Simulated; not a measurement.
# Ho2Mn2V2O8, r2SCAN: a self-consistent calculation at fixed positions

Program: an electronic-structure code (development build), plane waves with its own PAW datasets. The cell is a known structure type with other elements put in, at an estimated volume. It was generated, and needn't be a real material.

## Input

Lengths are in Å, energies in eV and positions fractional. Keys for the starting density, mixing and convergence are left out.

```yaml
crystal:
  lattice:
    - [3.028388, 4.592916, 0.0]
    - [3.028388, -4.592916, 0.0]
    - [0.0, 0.0, -6.686097]
  atoms:
    - { symbol: Ho, position: [0.6637, 0.3363, 0.75] }
    - { symbol: Ho, position: [0.3363, 0.6637, 0.25] }
    - { symbol: Mn, position: [0.0, 0.0, 0.0] }
    - { symbol: Mn, position: [0.0, 0.0, 0.5] }
    - { symbol: V, position: [0.35663, 0.64337, 0.75] }
    - { symbol: V, position: [0.64337, 0.35663, 0.25] }
    - { symbol: O, position: [0.72025, 0.76075, 0.75] }
    - { symbol: O, position: [0.27975, 0.23925, 0.25] }
    - { symbol: O, position: [0.76075, 0.72025, 0.25] }
    - { symbol: O, position: [0.23925, 0.27975, 0.75] }
    - { symbol: O, position: [0.246, 0.754, 0.96772] }
    - { symbol: O, position: [0.754, 0.246, 0.46772] }
    - { symbol: O, position: [0.754, 0.246, 0.03228] }
    - { symbol: O, position: [0.246, 0.754, 0.53228] }
kpoints:
  mp_grid: { grid: [4, 4, 3], shift: [0.5, 0.5, 0.5] }
magnetization:
  spin_polarized: false
scf:
  occupations: { method: fermi_dirac }
  lower_state_search: standard
hamiltonian:
  pseudopotentials: { kind: paw }
  xc: r2scan
total_charge: -1
basis:
  ecutwfc: 500
```

## Result

- Free energy: -40841.5131 eV per cell, -2917.2509 eV per atom (its zero depends on the PAW datasets)
- Energy extrapolated to zero smearing: -40841.0585 eV per cell
- Valence electrons: 147
- k-points at the start of the run: 24 (the crystal's symmetry wasn't imposed)
- Spin: not polarised

Electrons near each atom are the smooth valence density's integral over a sphere (radii in Å: Ho 1.40, Mn 1.40, V 1.40, O 0.95). The spheres may overlap, only waves up to 11 Å⁻¹ are summed, and the values aren't ionic charges.

| Atom | Electrons |
|---|---|
| Ho 1 | 19.44 |
| Ho 2 | 19.44 |
| Mn 3 | 14.10 |
| Mn 4 | 14.10 |
| V 5 | 13.90 |
| V 6 | 13.90 |
| O 7 | 5.74 |
| O 8 | 5.74 |
| O 9 | 5.74 |
| O 10 | 5.74 |
| O 11 | 5.81 |
| O 12 | 5.81 |
| O 13 | 5.81 |
| O 14 | 5.81 |

Long-wave Fourier components of the smooth valence density, as its integral over the cell times exp(-iG·r), in electrons:

| h k l | d, Å | Re | Im |
|---|---|---|---|
| 0 1 0 | 5.056 | -6.22 | 0.00 |
| 1 0 0 | 5.056 | -6.22 | 0.00 |
| 1 -1 0 | 4.593 | 4.01 | 0.00 |
| 0 1 1 | 4.033 | 7.80 | 0.00 |
| 0 1 -1 | 4.033 | -7.80 | 0.00 |
| 1 0 1 | 4.033 | -7.80 | 0.00 |
| 1 0 -1 | 4.033 | 7.80 | 0.00 |
| 1 -1 1 | 3.786 | 4.20 | 0.00 |
| 1 -1 -1 | 3.786 | -4.20 | 0.00 |
| 0 0 2 | 3.343 | -26.2 | 0.00 |
| 1 1 0 | 3.028 | 65.3 | 0.01 |
| 0 1 2 | 2.789 | 44.6 | 0.00 |
| 0 1 -2 | 2.789 | 44.6 | 0.00 |
| 1 0 2 | 2.789 | 44.6 | 0.00 |

This state isn't known to be the ground state.
